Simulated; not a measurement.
# F6TiAgSnSe4Cu2Hg, a composed functional: a self-consistent calculation at fixed positions

Program: an electronic-structure code (development build), plane waves with its own PAW datasets. The cell is a stack of two films. It was generated, and needn't be a real material.

## Input

Lengths are in Å, energies in eV and positions fractional. Keys for the starting density, mixing and convergence are left out.

```yaml
crystal:
  lattice:
    - [7.995436, -0.019883, -0.05334]
    - [-1.84513, 6.205066, 0.004556]
    - [-0.045342, -0.008499, 6.864602]
  atoms:
    - { symbol: F, position: [0.45358, 0.556632, 0.243605] }
    - { symbol: F, position: [0.601387, 0.13742, 0.22756] }
    - { symbol: Ti, position: [0.307059, 0.4649, 0.051813] }
    - { symbol: F, position: [0.825731, 0.515761, 0.2639] }
    - { symbol: F, position: [0.218105, 0.117389, 0.154185] }
    - { symbol: F, position: [0.165026, 0.597495, 0.220725] }
    - { symbol: F, position: [0.889299, 0.09556, 0.220871] }
    - { symbol: Ag, position: [0.03173, 0.829438, 0.249443] }
    - { symbol: Sn, position: [0.20882, 0.70903, 0.533035] }
    - { symbol: Se, position: [0.108864, 0.292463, 0.547119] }
    - { symbol: Se, position: [0.055092, 0.81473, 0.828041] }
    - { symbol: Se, position: [0.585481, 0.775099, 0.571833] }
    - { symbol: Se, position: [0.551227, 0.306186, 0.859148] }
    - { symbol: Cu, position: [0.203702, 0.188965, 0.847357] }
    - { symbol: Cu, position: [0.70822, 0.68886, 0.824173] }
    - { symbol: Hg, position: [0.703258, 0.164818, 0.540518] }
kpoints:
  mp_grid: { grid: [3, 3, 3], shift: [0.0, 0.0, 0.0] }
magnetization:
  spin_polarized: false
scf:
  occupations: { method: fermi_dirac, width: 0.0127 }
  lower_state_search: "off"
hamiltonian:
  pseudopotentials: { kind: paw }
  xc: { exchange: r2scan, correlation: pbe }
basis:
  ecutwfc: 500
```

## Result

- Free energy: -69996.4628 eV per cell, -4374.7789 eV per atom (its zero depends on the PAW datasets)
- Energy extrapolated to zero smearing: -69996.4605 eV per cell
- Valence electrons: 209
- k-points at the start of the run: 14
- Spin: not polarised

Electrons near each atom are the smooth valence density's integral over a sphere (radii in Å: F 0.96, Ti 1.40, Ag 1.40, Sn 1.40, Se 1.40, Cu 1.40, Hg 1.40). The spheres may overlap, only waves up to 11 Å⁻¹ are summed, and the values aren't ionic charges.

| Atom | Electrons |
|---|---|
| F 1 | 6.75 |
| F 2 | 6.61 |
| Ti 3 | 11.28 |
| F 4 | 6.62 |
| F 5 | 6.70 |
| F 6 | 6.79 |
| F 7 | 6.63 |
| Ag 8 | 18.03 |
| Sn 9 | 12.10 |
| Se 10 | 14.95 |
| Se 11 | 15.07 |
| Se 12 | 15.15 |
| Se 13 | 14.86 |
| Cu 14 | 18.70 |
| Cu 15 | 18.48 |
| Hg 16 | 18.42 |

Long-wave Fourier components of the smooth valence density, as its integral over the cell times exp(-iG·r), in electrons:

| h k l | d, Å | Re | Im |
|---|---|---|---|
| 1 0 0 | 7.658 | 11.7 | -9.70 |
| 0 0 1 | 6.864 | -5.29 | 12.8 |
| 0 1 0 | 6.200 | -0.10 | 2.16 |
| 1 -1 0 | 5.684 | 26.4 | -8.01 |
| 1 0 -1 | 5.146 | 6.37 | 0.29 |
| 1 0 1 | 5.077 | -8.61 | -33.4 |
| 0 1 -1 | 4.607 | -12.8 | -6.85 |
| 0 1 1 | 4.595 | -3.54 | -3.93 |
| 1 -1 -1 | 4.394 | 34.5 | -59.4 |
| 1 -1 1 | 4.361 | 43.4 | -11.4 |
| 1 1 0 | 4.257 | 8.29 | 20.8 |
| 2 0 0 | 3.829 | -16.6 | -67.3 |
| 2 -1 0 | 3.779 | 6.84 | -34.0 |
| 1 1 -1 | 3.633 | -23.4 | 33.6 |

This state isn't known to be the ground state.
